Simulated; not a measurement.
# F8Hg12S8, a composed functional: a self-consistent calculation at fixed positions

Program: an electronic-structure code (development build), plane waves with its own PAW datasets. The cell is a crystal's, with a point defect. It was generated, and needn't be a real material.

## Input

Lengths are in Å, energies in eV and positions fractional. Keys for the starting density, mixing and convergence are left out.

```yaml
crystal:
  lattice:
    - [-0.003063, 8.180601, 8.264775]
    - [4.026169, -4.044612, 4.085167]
    - [4.153826, 4.106909, -4.150528]
  atoms:
    - { symbol: F, position: [0.042797, 0.075025, 0.030387] }
    - { symbol: F, position: [0.552556, 0.559438, 0.553673] }
    - { symbol: Hg, position: [0.2302, 0.75501, 0.187348] }
    - { symbol: F, position: [0.771862, 0.233807, 0.68905] }
    - { symbol: F, position: [0.203335, 0.277291, 0.791747] }
    - { symbol: F, position: [0.695056, 0.780079, 0.256868] }
    - { symbol: F, position: [0.005956, 0.406062, 0.501664] }
    - { symbol: F, position: [0.509131, 0.929174, 0.999349] }
    - { symbol: S, position: [0.306532, 0.27206, 0.281193] }
    - { symbol: S, position: [0.822032, 0.765342, 0.751977] }
    - { symbol: S, position: [0.234427, 0.753292, 0.681199] }
    - { symbol: S, position: [0.737924, 0.292406, 0.192526] }
    - { symbol: S, position: [0.454174, 0.006999, 0.565835] }
    - { symbol: S, position: [0.943649, 0.536972, 0.042519] }
    - { symbol: S, position: [0.998275, 0.942262, 0.460642] }
    - { symbol: S, position: [0.521881, 0.430993, 0.957384] }
    - { symbol: Hg, position: [0.108276, 0.490086, 0.236873] }
    - { symbol: Hg, position: [0.609346, 0.910394, 0.675992] }
    - { symbol: Hg, position: [0.368734, 0.559809, 0.803698] }
    - { symbol: Hg, position: [0.890425, 0.039103, 0.321353] }
    - { symbol: Hg, position: [0.181198, 0.083402, 0.40604] }
    - { symbol: Hg, position: [0.663029, 0.626989, 0.925516] }
    - { symbol: Hg, position: [0.084649, 0.684755, 0.885154] }
    - { symbol: F, position: [0.580945, 0.118857, 0.296737] }
    - { symbol: Hg, position: [0.280576, 0.9856, 0.952943] }
    - { symbol: Hg, position: [0.800312, 0.546476, 0.473618] }
    - { symbol: Hg, position: [0.463248, 0.673657, 0.294319] }
    - { symbol: Hg, position: [0.960082, 0.213598, 0.794621] }
kpoints:
  mp_grid: { grid: [2, 3, 3], shift: [0.5, 0.0, 0.5] }
magnetization:
  spin_polarized: false
scf:
  occupations: { method: fermi_dirac }
  lower_state_search: "off"
hamiltonian:
  pseudopotentials: { kind: paw }
  xc: { exchange: { rpw86: 0.44, rpbe: 0.56 }, correlation: pbe }
basis:
  ecutwfc: 420
```

## Result

- Free energy: -180053.8349 eV per cell, -6430.4941 eV per atom (its zero depends on the PAW datasets)
- Energy extrapolated to zero smearing: -180053.7587 eV per cell
- Valence electrons: 344
- k-points at the start of the run: 9
- Spin: not polarised

Electrons near each atom are the smooth valence density's integral over a sphere (radii in Å: F 0.96, Hg 1.40, S 1.32). The spheres may overlap, only waves up to 11 Å⁻¹ are summed, and the values aren't ionic charges.

| Atom | Electrons |
|---|---|
| F 1 | 6.64 |
| F 2 | 6.63 |
| Hg 3 | 18.98 |
| F 4 | 6.62 |
| F 5 | 6.62 |
| F 6 | 6.63 |
| F 7 | 6.63 |
| F 8 | 6.60 |
| S 9 | 5.23 |
| S 10 | 5.59 |
| S 11 | 5.61 |
| S 12 | 5.08 |
| S 13 | 5.38 |
| S 14 | 5.38 |
| S 15 | 6.44 |
| S 16 | 5.44 |
| Hg 17 | 18.61 |
| Hg 18 | 18.63 |
| Hg 19 | 18.58 |
| Hg 20 | 19.03 |
| Hg 21 | 18.80 |
| Hg 22 | 18.63 |
| Hg 23 | 18.65 |
| F 24 | 6.45 |
| Hg 25 | 18.77 |
| Hg 26 | 18.91 |
| Hg 27 | 18.50 |
| Hg 28 | 18.52 |

Long-wave Fourier components of the smooth valence density, as its integral over the cell times exp(-iG·r), in electrons:

| h k l | d, Å | Re | Im |
|---|---|---|---|
| 1 0 0 | 11.628 | 16.3 | -20.1 |
| 0 0 1 | 6.752 | 8.70 | -4.02 |
| 0 1 0 | 6.613 | -4.25 | 41.8 |
| 1 0 -1 | 5.855 | 11.9 | -20.6 |
| 1 0 1 | 5.823 | -18.9 | -44.4 |
| 2 0 0 | 5.814 | -6.23 | -25.7 |
| 0 1 -1 | 5.793 | -13.2 | 28.4 |
| 1 1 0 | 5.762 | 11.2 | -52.7 |
| 1 -1 0 | 5.735 | -2.59 | 33.3 |
| 1 1 -1 | 5.206 | 7.47 | 16.0 |
| 1 -1 1 | 5.164 | -21.1 | -5.41 |
| 2 0 -1 | 4.419 | 3.98 | -21.7 |
| 2 0 1 | 4.392 | -6.32 | -6.65 |
| 2 1 0 | 4.379 | 15.4 | -10.2 |

This state isn't known to be the ground state.
